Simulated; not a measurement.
# Cs3Te2O8H, revPBE: a self-consistent calculation at fixed positions

Program: an electronic-structure code (development build), plane waves with its own PAW datasets. The cell is a known structure type with other elements put in, at an estimated volume. It was generated, and needn't be a real material.

## Input

Lengths are in Å, energies in eV and positions fractional. Keys for the starting density, mixing and convergence are left out.

```yaml
crystal:
  lattice:
    - [5.538982, 3.246258, 0.0]
    - [5.538982, -3.246258, 0.0]
    - [3.281563, 0.0, -7.941996]
  atoms:
    - { symbol: Cs, position: [0.0, 0.0, 0.0] }
    - { symbol: Cs, position: [0.19761, 0.19761, 0.39275] }
    - { symbol: Cs, position: [0.80239, 0.80239, 0.60725] }
    - { symbol: Te, position: [0.42686, 0.42686, 0.76527] }
    - { symbol: Te, position: [0.57314, 0.57314, 0.23473] }
    - { symbol: O, position: [0.6978, 0.27512, 0.30896] }
    - { symbol: O, position: [0.72488, 0.3022, 0.69104] }
    - { symbol: O, position: [0.3022, 0.72488, 0.69104] }
    - { symbol: O, position: [0.27512, 0.6978, 0.30896] }
    - { symbol: O, position: [0.3905, 0.3905, 0.9789] }
    - { symbol: O, position: [0.6095, 0.6095, 0.0211] }
    - { symbol: O, position: [0.28748, 0.28748, 0.7374] }
    - { symbol: O, position: [0.71252, 0.71252, 0.2626] }
    - { symbol: H, position: [0.5, 0.5, 0.0] }
kpoints:
  mp_grid: { grid: [4, 4, 3], shift: [0.0, 0.0, 0.5] }
magnetization:
  spin_polarized: false
scf:
  occupations: { method: fermi_dirac }
  lower_state_search: "off"
hamiltonian:
  pseudopotentials: { kind: paw }
  xc: revpbe
basis:
  ecutwfc: 420
```

## Result

- Free energy: -35563.1102 eV per cell, -2540.2222 eV per atom (its zero depends on the PAW datasets)
- Energy extrapolated to zero smearing: -35563.1102 eV per cell
- Valence electrons: 108
- k-points at the start of the run: 17
- Spin: not polarised

Electrons near each atom are the smooth valence density's integral over a sphere (radii in Å: Cs 1.40, Te 1.40, O 0.95, H 0.66). The spheres may overlap, only waves up to 11 Å⁻¹ are summed, and the values aren't ionic charges.

| Atom | Electrons |
|---|---|
| Cs 1 | 6.71 |
| Cs 2 | 6.71 |
| Cs 3 | 6.71 |
| Te 4 | 17.42 |
| Te 5 | 17.42 |
| O 6 | 5.92 |
| O 7 | 5.92 |
| O 8 | 5.92 |
| O 9 | 5.92 |
| O 10 | 5.91 |
| O 11 | 5.91 |
| O 12 | 5.92 |
| O 13 | 5.92 |
| H 14 | 0.69 |

Long-wave Fourier components of the smooth valence density, as its integral over the cell times exp(-iG·r), in electrons:

| h k l | d, Å | Re | Im |
|---|---|---|---|
| 0 0 1 | 7.942 | 1.51 | 0.00 |
| 0 1 0 | 5.483 | -30.3 | 0.00 |
| 1 0 0 | 5.483 | -30.3 | 0.00 |
| 1 1 1 | 5.328 | -17.0 | 0.00 |
| 1 1 0 | 5.119 | 26.8 | 0.00 |
| 0 1 1 | 5.017 | 9.16 | 0.00 |
| 1 0 1 | 5.017 | 9.16 | 0.00 |
| 0 1 -1 | 4.134 | -21.3 | 0.00 |
| 1 0 -1 | 4.134 | -21.3 | 0.00 |
| 0 0 2 | 3.971 | -30.3 | 0.00 |
| 1 1 2 | 3.953 | -15.6 | 0.00 |
| 1 1 -1 | 3.706 | 29.5 | 0.00 |
| 1 0 2 | 3.583 | 30.5 | 0.00 |
| 0 1 2 | 3.583 | 30.5 | 0.00 |

This state isn't known to be the ground state.
